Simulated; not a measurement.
# HgRu, a composed functional: a self-consistent calculation at fixed positions

Program: an electronic-structure code (development build), plane waves with its own PAW datasets. The cell is a known structure type with other elements put in, at an estimated volume. It was generated, and needn't be a real material.

## Input

Lengths are in Å, energies in eV and positions fractional. Keys for the starting density, mixing and convergence are left out.

```yaml
crystal:
  lattice:
    - [0.0, 2.697927, 2.697927]
    - [2.697927, 0.0, 2.697927]
    - [2.697927, 2.697927, 0.0]
  atoms:
    - { symbol: Hg, position: [0.0, 0.0, 0.0] }
    - { symbol: Ru, position: [0.25, 0.25, 0.25] }
kpoints:
  mp_grid: { grid: [4, 4, 4], shift: [0, 0, 0] }
magnetization:
  spin_polarized: false
scf:
  occupations: { method: fermi_dirac, width: 0.0464 }
hamiltonian:
  pseudopotentials: { kind: paw }
  xc: { preset: r2scan0, exx: 0.169 }
basis:
  ecutwfc: 500
```

## Result

The hybrid ran on the mesh above. Its free energy and density were then corrected to a 6×6×6 mesh, by adding the change that an r2SCAN run showed between the two meshes.

- Free energy: -19709.7045 eV per cell, -9854.8522 eV per atom (its zero depends on the PAW datasets)
- Valence electrons: 36
- k-points at the start of the run: 8
- Spin: not polarised

Electrons near each atom are the smooth valence density's integral over a sphere (radii in Å: Hg 1.40, Ru 1.40). The spheres may overlap, only waves up to 11 Å⁻¹ are summed, and the values aren't ionic charges.

| Atom | Electrons |
|---|---|
| Hg 1 | 19.37 |
| Ru 2 | 15.69 |

Long-wave Fourier components of the smooth valence density, as its integral over the cell times exp(-iG·r), in electrons:

| h k l | d, Å | Re | Im |
|---|---|---|---|
| 0 0 1 | 3.115 | 12.8 | -10.0 |
| 0 1 0 | 3.115 | 12.8 | -10.0 |
| 1 0 0 | 3.115 | 12.8 | -10.0 |
| 1 1 1 | 3.115 | 12.8 | 10.0 |
| 0 1 1 | 2.698 | 2.57 | 0.00 |
| 1 0 1 | 2.698 | 2.57 | 0.00 |
| 1 1 0 | 2.698 | 2.57 | 0.00 |
| 0 1 -1 | 1.908 | 12.5 | 0.00 |
| 1 0 -1 | 1.908 | 12.5 | 0.00 |
| 1 1 2 | 1.908 | 12.5 | 0.00 |
| 1 2 1 | 1.908 | 12.5 | 0.00 |
| 1 -1 0 | 1.908 | 12.5 | 0.00 |
| 2 1 1 | 1.908 | 12.5 | 0.00 |
| 0 1 2 | 1.627 | 5.18 | 3.83 |

This state isn't known to be the ground state.
